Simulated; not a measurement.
# P12, LDA: a self-consistent calculation at fixed positions

Program: an electronic-structure code (development build), plane waves with its own PAW datasets. The cell is a slab in vacuum. It was generated, and needn't be a real material.

## Input

Lengths are in Å, energies in eV and positions fractional. Keys for the starting density, mixing and convergence are left out.

```yaml
crystal:
  lattice:
    - [4.132208, 0.0, 0.0]
    - [-0.011483, -3.216001, 0.0]
    - [0.0, 0.0, 30.62711341]
  atoms:
    - { symbol: P, position: [0.897853, 0.985034, 0.27753187] }
    - { symbol: P, position: [0.908827, 0.469072, 0.45008527] }
    - { symbol: P, position: [0.904007, 0.990388, 0.61772183] }
    - { symbol: P, position: [0.592519, 0.517906, 0.28043799] }
    - { symbol: P, position: [0.585313, 0.01432, 0.45243166] }
    - { symbol: P, position: [0.567595, 0.51776, 0.61773766] }
    - { symbol: P, position: [0.083962, 0.460289, 0.38017583] }
    - { symbol: P, position: [0.046647, 0.993484, 0.55295413] }
    - { symbol: P, position: [0.060182, 0.482993, 0.71938209] }
    - { symbol: P, position: [0.372038, 0.985687, 0.38180006] }
    - { symbol: P, position: [0.377886, 0.503648, 0.55080264] }
    - { symbol: P, position: [0.386632, 0.981256, 0.72246813] }
kpoints:
  mp_grid: { grid: [4, 6, 1], shift: [0.5, 0.0, 0.0] }
magnetization:
  spin_polarized: false
scf:
  occupations: { method: fermi_dirac }
  lower_state_search: "off"
hamiltonian:
  pseudopotentials: { kind: paw }
  xc: lda
efield:
  axis: 3
  dipole_correction: true
basis:
  ecutwfc: 420
```

## Result

- Free energy: -8707.8138 eV per cell, -725.6512 eV per atom (its zero depends on the PAW datasets)
- Energy extrapolated to zero smearing: -8707.7794 eV per cell
- Valence electrons: 60
- k-points at the start of the run: 12
- Spin: not polarised

Electrons near each atom are the smooth valence density's integral over a sphere (radii in Å: P 1.39). The spheres may overlap, only waves up to 11 Å⁻¹ are summed, and the values aren't ionic charges.

| Atom | Electrons |
|---|---|
| P 1 | 4.81 |
| P 2 | 5.03 |
| P 3 | 5.13 |
| P 4 | 4.81 |
| P 5 | 4.96 |
| P 6 | 5.00 |
| P 7 | 5.22 |
| P 8 | 5.16 |
| P 9 | 4.66 |
| P 10 | 5.18 |
| P 11 | 5.02 |
| P 12 | 4.66 |

Long-wave Fourier components of the smooth valence density, as its integral over the cell times exp(-iG·r), in electrons:

| h k l | d, Å | Re | Im |
|---|---|---|---|
| 0 0 1 | 30.627 | -36.9 | 0.13 |
| 0 0 2 | 15.314 | -0.87 | -0.30 |
| 0 0 3 | 10.209 | 10.0 | 0.45 |
| 0 0 4 | 7.657 | 1.06 | -0.45 |
| 0 0 5 | 6.125 | 0.80 | 0.23 |
| 0 0 6 | 5.104 | -14.0 | 0.17 |
| 0 0 7 | 4.375 | 13.0 | -0.60 |
| 1 0 0 | 4.132 | 1.25 | -0.15 |
| 1 0 1 | 4.095 | 2.90 | 0.51 |
| 1 0 -1 | 4.095 | -4.47 | -0.08 |
| 1 0 2 | 3.990 | 0.58 | -0.18 |
| 1 0 -2 | 3.990 | -0.56 | -0.02 |
| 1 0 3 | 3.830 | -4.90 | -0.76 |
| 1 0 -3 | 3.830 | 5.34 | -0.20 |

This state isn't known to be the ground state.
